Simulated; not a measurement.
# TbS2Rb, r2SCAN: a self-consistent calculation at fixed positions

Program: an electronic-structure code (development build), plane waves with its own PAW datasets. The cell is strained, with displaced atoms. It was generated, and needn't be a real material.

## Input

Lengths are in Å, energies in eV and positions fractional. Keys for the starting density, mixing and convergence are left out.

```yaml
crystal:
  lattice:
    - [2.024584, 3.507773, -6.6e-05]
    - [-2.027241, 3.509307, -0.002132]
    - [-2.022494, 1.167906, 7.578075]
  atoms:
    - { symbol: Tb, position: [0.459104, 0.063459, 0.485437] }
    - { symbol: S, position: [0.309661, 0.479861, 0.698621] }
    - { symbol: S, position: [0.793567, 0.376926, 0.343075] }
    - { symbol: Rb, position: [0.088587, 0.983009, 0.978421] }
kpoints:
  mp_grid: { grid: [5, 5, 3], shift: [0.0, 0.0, 0.0] }
magnetization:
  spin_polarized: true
scf:
  occupations: { method: methfessel_paxton, width: 0.0445 }
hamiltonian:
  pseudopotentials: { kind: paw }
  xc: r2scan
basis:
  ecutwfc: 500
```

## Result

- Free energy: -15053.9511 eV per cell, -3763.4878 eV per atom (its zero depends on the PAW datasets)
- Energy extrapolated to zero smearing: -15053.9511 eV per cell
- Valence electrons: 40
- k-points at the start of the run: 38
- Spin: collinear
- Total spin moment of the cell: about 6.0 μB

Electrons near each atom are the smooth valence density's integral over a sphere (radii in Å: Tb 1.40, S 1.32, Rb 1.40). The spheres may overlap, only waves up to 11 Å⁻¹ are summed, and the values aren't ionic charges. The spin moments are the program's own, from other spheres that don't overlap.

| Atom | Electrons | Spin moment, μB |
|---|---|---|
| Tb 1 | 16.92 | 5.89 |
| S 2 | 5.43 | -0.01 |
| S 3 | 5.60 | -0.01 |
| Rb 4 | 7.49 | 0.00 |

Long-wave Fourier components of the smooth valence density, as its integral over the cell times exp(-iG·r), in electrons:

| h k l | d, Å | Re | Im |
|---|---|---|---|
| 0 0 1 | 7.580 | -14.2 | 0.17 |
| 0 0 2 | 3.790 | 13.8 | 5.07 |
| 0 1 1 | 3.468 | -6.48 | 5.34 |
| 1 1 0 | 3.468 | -5.64 | -0.03 |
| 1 0 0 | 3.467 | -8.41 | -5.75 |
| 0 1 0 | 3.355 | 10.7 | -7.06 |
| 1 1 1 | 3.352 | 10.5 | -2.11 |
| 1 0 -1 | 3.351 | 10.4 | 0.13 |
| 1 1 -1 | 2.986 | 18.2 | -3.96 |
| 1 0 1 | 2.986 | 19.0 | -0.02 |
| 0 1 2 | 2.985 | 19.5 | -0.09 |
| 0 1 -1 | 2.780 | -3.10 | 6.89 |
| 1 1 2 | 2.777 | -4.77 | -1.44 |
| 1 0 -2 | 2.777 | -4.46 | -3.83 |

This state isn't known to be the ground state. An open f shell has many self-consistent states, and a run often ends in a higher one.
